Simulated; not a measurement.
# O2Cu2, r2SCAN: a self-consistent calculation at fixed positions

Program: an electronic-structure code (development build), plane waves with its own PAW datasets. The cell is a known structure type with other elements put in, at an estimated volume. It was generated, and needn't be a real material.

## Input

Lengths are in Å, energies in eV and positions fractional. Keys for the starting density, mixing and convergence are left out.

```yaml
crystal:
  lattice:
    - [0.0, 2.029328, 2.029328]
    - [2.029328, 0.0, 2.029328]
    - [4.058656, 4.058656, 0.0]
  atoms:
    - { symbol: O, position: [0.0, 0.0, 0.0] }
    - { symbol: O, position: [0.0, 0.0, 0.5] }
    - { symbol: Cu, position: [0.5, 0.5, 0.25] }
    - { symbol: Cu, position: [0.5, 0.5, 0.75] }
kpoints:
  mp_grid: { grid: [8, 8, 4], shift: [0.0, 0.0, 0.5] }
magnetization:
  spin_polarized: false
scf:
  occupations: { method: fermi_dirac, width: 0.016 }
hamiltonian:
  pseudopotentials: { kind: paw }
  xc: r2scan
basis:
  ecutwfc: 500
```

## Result

- Free energy: -14396.5010 eV per cell, -3599.1252 eV per atom (its zero depends on the PAW datasets)
- Energy extrapolated to zero smearing: -14396.5005 eV per cell
- Valence electrons: 50
- k-points at the start of the run: 30
- Spin: not polarised

Electrons near each atom are the smooth valence density's integral over a sphere (radii in Å: O 0.95, Cu 1.40). The spheres may overlap, only waves up to 11 Å⁻¹ are summed, and the values aren't ionic charges.

| Atom | Electrons |
|---|---|
| O 1 | 5.80 |
| O 2 | 5.80 |
| Cu 3 | 19.03 |
| Cu 4 | 19.03 |

Long-wave Fourier components of the smooth valence density, as its integral over the cell times exp(-iG·r), in electrons:

| h k l | d, Å | Re | Im |
|---|---|---|---|
| 0 0 2 | 2.343 | -18.2 | 0.00 |
| 0 1 0 | 2.343 | -18.2 | 0.00 |
| 1 0 0 | 2.343 | -18.2 | 0.00 |
| 1 1 2 | 2.343 | -18.2 | 0.00 |
| 0 1 2 | 2.029 | 29.3 | 0.00 |
| 1 0 2 | 2.029 | 29.3 | 0.00 |
| 1 1 0 | 2.029 | 29.3 | 0.00 |
| 0 1 -2 | 1.435 | 19.6 | 0.00 |
| 1 0 -2 | 1.435 | 19.6 | 0.00 |
| 1 1 4 | 1.435 | 19.6 | 0.00 |
| 1 2 2 | 1.435 | 19.6 | 0.00 |
| 1 -1 0 | 1.435 | 19.6 | 0.00 |
| 2 1 2 | 1.435 | 19.6 | 0.00 |
| 0 1 4 | 1.224 | -10.9 | 0.00 |

This state isn't known to be the ground state.
